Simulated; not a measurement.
# Ta2Ni2, PBE: a self-consistent calculation at fixed positions

Program: an electronic-structure code (development build), plane waves with its own PAW datasets. The cell is a known structure type with other elements put in, at an estimated volume. It was generated, and needn't be a real material.

## Input

Lengths are in Å, energies in eV and positions fractional. Keys for the starting density, mixing and convergence are left out.

```yaml
crystal:
  lattice:
    - [0.0, 2.339935, 2.339935]
    - [2.339935, 0.0, 2.339935]
    - [4.67987, 4.67987, 0.0]
  atoms:
    - { symbol: Ta, position: [0.5, 0.5, 0.25] }
    - { symbol: Ta, position: [0.5, 0.5, 0.75] }
    - { symbol: Ni, position: [0.0, 0.0, 0.0], spin: 2.0 }
    - { symbol: Ni, position: [0.0, 0.0, 0.5], spin: 2.0 }
kpoints:
  mp_grid: { grid: [7, 7, 4], shift: [0.5, 0.5, 0.0] }
magnetization:
  spin_polarized: true
scf:
  occupations: { method: gaussian, width: 0.0142 }
hamiltonian:
  pseudopotentials: { kind: paw }
  xc: pbe
basis:
  ecutwfc: 420
```

## Result

- Free energy: -31540.6254 eV per cell, -7885.1563 eV per atom (its zero depends on the PAW datasets)
- Energy extrapolated to zero smearing: -31540.6251 eV per cell
- Valence electrons: 62
- k-points at the start of the run: 60
- Spin: collinear, with every site's spin moment under 0.01 μB

Electrons near each atom are the smooth valence density's integral over a sphere (radii in Å: Ta 1.40, Ni 1.38). The spheres may overlap, only waves up to 11 Å⁻¹ are summed, and the values aren't ionic charges.

| Atom | Electrons |
|---|---|
| Ta 1 | 11.63 |
| Ta 2 | 11.63 |
| Ni 3 | 18.84 |
| Ni 4 | 18.84 |

Long-wave Fourier components of the smooth valence density, as the integral over the cell of the density times exp(-iG·r), in electrons:

| h k l | d, Å | Re | Im |
|---|---|---|---|
| 0 0 2 | 2.702 | 14.3 | 0.00 |
| 0 1 0 | 2.702 | 14.3 | 0.00 |
| 1 0 0 | 2.702 | 14.3 | 0.00 |
| 1 1 2 | 2.702 | 14.3 | 0.00 |
| 0 1 2 | 2.340 | 32.7 | 0.00 |
| 1 0 2 | 2.340 | 32.7 | 0.00 |
| 1 1 0 | 2.340 | 32.7 | 0.00 |
| 0 1 -2 | 1.655 | 21.7 | 0.00 |
| 1 0 -2 | 1.655 | 21.7 | 0.00 |
| 1 1 4 | 1.655 | 21.7 | 0.00 |
| 1 2 2 | 1.655 | 21.7 | 0.00 |
| 1 -1 0 | 1.655 | 21.7 | 0.00 |
| 2 1 2 | 1.655 | 21.7 | 0.00 |
| 0 1 4 | 1.411 | 11.8 | 0.00 |

This state isn't known to be the ground state.
